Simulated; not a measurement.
# CuN, PBE +U: a self-consistent calculation at fixed positions

Program: an electronic-structure code (development build), plane waves with its own PAW datasets. The cell is a known structure type with other elements put in, at an estimated volume. It was generated, and needn't be a real material.

## Input

Lengths are in Å, energies in eV and positions fractional. Keys for the starting density, mixing and convergence are left out.

```yaml
crystal:
  lattice:
    - [0.0, 2.07073764, 2.07073764]
    - [2.07073764, 0.0, 2.07073764]
    - [2.07073764, 2.07073764, 0.0]
  atoms:
    - { symbol: Cu, position: [0.0, 0.0, 0.0], spin: 2.0 }
    - { symbol: "N", position: [0.5, 0.5, 0.5] }
kpoints:
  mp_grid: { grid: [7, 7, 7], shift: [0.0, 0.0, 0.0] }
magnetization:
  spin_polarized: true
scf:
  occupations: { method: fermi_dirac, width: 0.026 }
hamiltonian:
  pseudopotentials: { kind: paw }
  xc: pbe
  hubbard:
    projectors: all-electron-ortho-atomic
    sites: [{ species: Cu, l: d, u_eff: 1.9 }]
basis:
  ecutwfc: 420
```

## Result

- Free energy: -7006.5648 eV per cell, -3503.2824 eV per atom (its zero depends on the PAW datasets)
- Energy extrapolated to zero smearing: -7006.5631 eV per cell
- Valence electrons: 24
- k-points at the start of the run: 20
- Spin: collinear, with every site's spin moment under 0.01 μB

Electrons near each atom are the smooth valence density's integral over a sphere (radii in Å: Cu 1.40, N 1.02). The spheres may overlap, only waves up to 11 Å⁻¹ are summed, and the values aren't ionic charges.

| Atom | Electrons |
|---|---|
| Cu 1 | 19.21 |
| N 2 | 4.76 |

Eigenvalues of the Hubbard occupation matrices (spin up; spin down):

- Cu 1 3d: 0.86 0.86 0.99 0.99 0.99; 0.86 0.86 0.99 0.99 0.99

Long-wave Fourier components of the smooth valence density, as its integral over the cell times exp(-iG·r), in electrons:

| h k l | d, Å | Re | Im |
|---|---|---|---|
| 0 0 1 | 2.391 | 10.2 | 0.00 |
| 0 1 0 | 2.391 | 10.2 | 0.00 |
| 1 0 0 | 2.391 | 10.2 | 0.00 |
| 1 1 1 | 2.391 | 10.2 | 0.00 |
| 0 1 1 | 2.071 | 13.8 | 0.00 |
| 1 0 1 | 2.071 | 13.8 | 0.00 |
| 1 1 0 | 2.071 | 13.8 | 0.00 |
| 0 1 -1 | 1.464 | 9.28 | 0.00 |
| 1 0 -1 | 1.464 | 9.28 | 0.00 |
| 1 1 2 | 1.464 | 9.28 | 0.00 |
| 1 2 1 | 1.464 | 9.28 | 0.00 |
| 1 -1 0 | 1.464 | 9.28 | 0.00 |
| 2 1 1 | 1.464 | 9.28 | 0.00 |
| 0 1 2 | 1.249 | 6.14 | 0.00 |

This state isn't known to be the ground state.
